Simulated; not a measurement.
# Sr2Cu3S2O2, PBE +U: a self-consistent calculation at fixed positions

Program: an electronic-structure code (development build), plane waves with its own PAW datasets. The cell is strained, with displaced atoms. It was generated, and needn't be a real material.

## Input

Lengths are in Å, energies in eV and positions fractional. Keys for the starting density, mixing and convergence are left out.

```yaml
crystal:
  lattice:
    - [0.041653, 3.818041, 0.014511]
    - [3.806026, 0.041653, -0.018055]
    - [1.965792, 1.896129, -8.911581]
  atoms:
    - { symbol: Sr, position: [0.585212, 0.601562, 0.812757] }
    - { symbol: Sr, position: [0.416201, 0.411863, 0.179675] }
    - { symbol: Cu, position: [0.999715, 0.040026, 0.983163], spin: 1.0 }
    - { symbol: S, position: [0.202532, 0.202493, 0.623739] }
    - { symbol: S, position: [0.79954, 0.822093, 0.350641] }
    - { symbol: Cu, position: [0.2838, 0.750539, 0.500075], spin: 1.0 }
    - { symbol: Cu, position: [0.765786, 0.22066, 0.503568], spin: 1.0 }
    - { symbol: O, position: [0.044565, 0.472176, 0.977511] }
    - { symbol: O, position: [0.505519, 0.99234, 0.992556] }
kpoints:
  mp_grid: { grid: [5, 5, 2], shift: [0.5, 0.5, 0.0] }
magnetization:
  spin_polarized: true
scf:
  occupations: { method: methfessel_paxton, width: 0.023 }
  lower_state_search: "off"
hamiltonian:
  pseudopotentials: { kind: paw }
  xc: pbe
  hubbard:
    projectors: atomic
    sites: [{ species: Cu, l: d, u: 7.29, j: 0.61 }]
basis:
  ecutwfc: 420
```

## Result

- Free energy: -29905.9720 eV per cell, -3322.8858 eV per atom (its zero depends on the PAW datasets)
- Energy extrapolated to zero smearing: -29905.9720 eV per cell
- Valence electrons: 101
- k-points at the start of the run: 26
- Spin: collinear
- Total spin moment of the cell: about 0.2 μB

Electrons near each atom are the smooth valence density's integral over a sphere (radii in Å: Sr 1.40, Cu 1.40, S 1.32, O 0.95). The spheres may overlap, only waves up to 11 Å⁻¹ are summed, and the values aren't ionic charges. The spin moments are the program's own, from other spheres that don't overlap.

| Atom | Electrons | Spin moment, μB |
|---|---|---|
| Sr 1 | 8.22 | 0.00 |
| Sr 2 | 8.09 | 0.00 |
| Cu 3 | 19.93 | 0.07 |
| S 4 | 5.74 | 0.02 |
| S 5 | 5.60 | 0.02 |
| Cu 6 | 19.24 | 0.02 |
| Cu 7 | 19.16 | 0.02 |
| O 8 | 5.83 | 0.03 |
| O 9 | 5.71 | 0.02 |

Long-wave Fourier components of the smooth valence density, as its integral over the cell times exp(-iG·r), in electrons:

| h k l | d, Å | Re | Im |
|---|---|---|---|
| 0 0 1 | 8.909 | -6.72 | 3.05 |
| 0 0 2 | 4.455 | 49.8 | 4.12 |
| 1 0 0 | 3.739 | 5.89 | -0.85 |
| 0 1 1 | 3.729 | 6.64 | -3.43 |
| 1 0 1 | 3.727 | 11.4 | 0.78 |
| 0 1 0 | 3.714 | 11.3 | -4.03 |
| 1 0 -1 | 3.223 | 12.1 | -2.96 |
| 0 1 2 | 3.218 | 13.1 | -2.37 |
| 1 0 2 | 3.200 | 9.82 | 2.26 |
| 0 1 -1 | 3.190 | 7.10 | -4.88 |
| 0 0 3 | 2.970 | -11.2 | 8.44 |
| 1 1 1 | 2.725 | -9.64 | -0.47 |
| 1 -1 0 | 2.666 | -9.14 | 13.0 |
| 1 0 -2 | 2.615 | 21.5 | -5.20 |

This state isn't known to be the ground state.
